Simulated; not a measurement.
# Cu4Ce4Sn4, PBE: a self-consistent calculation at fixed positions

Program: an electronic-structure code (development build), plane waves with its own PAW datasets. The cell is a slab in vacuum. It was generated, and needn't be a real material.

## Input

Lengths are in Å, energies in eV and positions fractional. Keys for the starting density, mixing and convergence are left out.

```yaml
crystal:
  lattice:
    - [7.848794, 0.0, 0.0]
    - [0.237178, 4.53292, 0.0]
    - [0.0, 0.0, 17.928468]
  atoms:
    - { symbol: Cu, position: [0.250116, 0.405935, 0.036137] }
    - { symbol: Cu, position: [0.280422, 0.867195, 0.249468] }
    - { symbol: Cu, position: [0.753527, 0.896878, 0.108416] }
    - { symbol: Cu, position: [0.777713, 0.377969, 0.326111] }
    - { symbol: Ce, position: [0.01814, 0.385294, 0.182159] }
    - { symbol: Ce, position: [0.035798, 0.855679, 0.400109] }
    - { symbol: Ce, position: [0.524026, 0.384114, 0.184188] }
    - { symbol: Ce, position: [0.530938, 0.86889, 0.397934] }
    - { symbol: Sn, position: [0.752672, 0.398467, 0.037981] }
    - { symbol: Sn, position: [0.776617, 0.861765, 0.253436] }
    - { symbol: Sn, position: [0.256413, 0.897356, 0.106569] }
    - { symbol: Sn, position: [0.279786, 0.367522, 0.329221] }
kpoints:
  mp_grid: { grid: [3, 4, 1], shift: [0.0, 0.5, 0.0] }
magnetization:
  spin_polarized: false
scf:
  occupations: { method: fermi_dirac }
  lower_state_search: "off"
hamiltonian:
  pseudopotentials: { kind: paw }
  xc: pbe
basis:
  ecutwfc: 420
```

## Result

- Free energy: -76899.0804 eV per cell, -6408.2567 eV per atom (its zero depends on the PAW datasets)
- Energy extrapolated to zero smearing: -76898.4316 eV per cell
- Valence electrons: 180
- k-points at the start of the run: 6
- Spin: not polarised

Electrons near each atom are the smooth valence density's integral over a sphere (radii in Å: Cu 1.40, Ce 1.40, Sn 1.40). The spheres may overlap, only waves up to 11 Å⁻¹ are summed, and the values aren't ionic charges.

| Atom | Electrons |
|---|---|
| Cu 1 | 18.25 |
| Cu 2 | 18.53 |
| Cu 3 | 18.49 |
| Cu 4 | 18.44 |
| Ce 5 | 9.32 |
| Ce 6 | 9.28 |
| Ce 7 | 9.31 |
| Ce 8 | 9.30 |
| Sn 9 | 12.22 |
| Sn 10 | 12.50 |
| Sn 11 | 12.39 |
| Sn 12 | 12.42 |

Long-wave Fourier components of the smooth valence density, as its integral over the cell times exp(-iG·r), in electrons:

| h k l | d, Å | Re | Im |
|---|---|---|---|
| 0 0 1 | 17.928 | 32.6 | -124 |
| 0 0 2 | 8.964 | -22.3 | -13.7 |
| 1 0 0 | 7.838 | -0.48 | 0.27 |
| 1 0 1 | 7.182 | 2.09 | -2.63 |
| 1 0 -1 | 7.182 | -2.41 | -4.20 |
| 0 0 3 | 5.976 | 28.6 | -24.3 |
| 1 0 2 | 5.901 | 0.16 | -2.32 |
| 1 0 -2 | 5.901 | 2.45 | -3.16 |
| 1 0 3 | 4.752 | 6.27 | -3.14 |
| 1 0 -3 | 4.752 | -4.88 | -0.08 |
| 0 1 0 | 4.533 | -3.32 | 3.23 |
| 0 0 4 | 4.482 | -5.50 | -36.3 |
| 0 1 1 | 4.395 | -0.08 | -11.2 |
| 0 1 -1 | 4.395 | -15.4 | -0.92 |

This state isn't known to be the ground state.
